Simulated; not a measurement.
# Sr4Cd2Si4, r2SCAN: a self-consistent calculation at fixed positions

Program: an electronic-structure code (development build), plane waves with its own PAW datasets. The cell is a known structure type with other elements put in, at an estimated volume. It was generated, and needn't be a real material.

## Input

Lengths are in Å, energies in eV and positions fractional. Keys for the starting density, mixing and convergence are left out.

```yaml
crystal:
  lattice:
    - [4.303063, 0.0, 0.0]
    - [2.151531, -8.180455, 0.0]
    - [0.0, 0.0, -7.344698]
  atoms:
    - { symbol: Sr, position: [0.29708, 0.40584, 0.39476] }
    - { symbol: Sr, position: [0.70292, 0.59416, 0.89476] }
    - { symbol: Sr, position: [0.46603, 0.06794, 0.73448] }
    - { symbol: Sr, position: [0.53397, 0.93206, 0.23448] }
    - { symbol: Cd, position: [0.09575, 0.8085, 0.57788] }
    - { symbol: Cd, position: [0.90425, 0.1915, 0.07788] }
    - { symbol: Si, position: [0.06294, 0.87412, 0.94128] }
    - { symbol: Si, position: [0.93706, 0.12588, 0.44128] }
    - { symbol: Si, position: [0.32509, 0.34982, 0.98596] }
    - { symbol: Si, position: [0.67491, 0.65018, 0.48596] }
kpoints:
  mp_grid: { grid: [4, 3, 3], shift: [0.5, 0.5, 0.5] }
magnetization:
  spin_polarized: false
scf:
  occupations: { method: fermi_dirac }
  lower_state_search: "off"
hamiltonian:
  pseudopotentials: { kind: paw }
  xc: r2scan
basis:
  ecutwfc: 500
```

## Result

- Free energy: -33314.4672 eV per cell, -3331.4467 eV per atom (its zero depends on the PAW datasets)
- Energy extrapolated to zero smearing: -33314.3336 eV per cell
- Valence electrons: 96
- k-points at the start of the run: 12
- Spin: not polarised

Electrons near each atom are the smooth valence density's integral over a sphere (radii in Å: Sr 1.40, Cd 1.40, Si 1.40). The spheres may overlap, only waves up to 11 Å⁻¹ are summed, and the values aren't ionic charges.

| Atom | Electrons |
|---|---|
| Sr 1 | 8.09 |
| Sr 2 | 8.09 |
| Sr 3 | 8.15 |
| Sr 4 | 8.15 |
| Cd 5 | 18.95 |
| Cd 6 | 18.95 |
| Si 7 | 3.22 |
| Si 8 | 3.22 |
| Si 9 | 3.26 |
| Si 10 | 3.26 |

Long-wave Fourier components of the smooth valence density, as its integral over the cell times exp(-iG·r), in electrons:

| h k l | d, Å | Re | Im |
|---|---|---|---|
| 0 1 0 | 8.181 | 15.8 | 0.00 |
| 0 1 1 | 5.465 | -15.4 | -22.4 |
| 0 1 -1 | 5.465 | 15.4 | -22.4 |
| 1 0 0 | 4.162 | 12.3 | 0.00 |
| 1 1 0 | 4.162 | 12.3 | 0.00 |
| 0 2 0 | 4.090 | -12.0 | 0.00 |
| 0 0 2 | 3.672 | 14.7 | -13.3 |
| 1 0 1 | 3.621 | 4.45 | 19.4 |
| 1 0 -1 | 3.621 | -4.45 | 19.4 |
| 1 1 1 | 3.621 | -4.45 | -19.4 |
| 1 1 -1 | 3.621 | 4.45 | -19.4 |
| 0 2 1 | 3.574 | 3.70 | -18.6 |
| 0 2 -1 | 3.574 | -3.70 | -18.6 |
| 1 -1 0 | 3.378 | -3.09 | 0.00 |

This state isn't known to be the ground state.
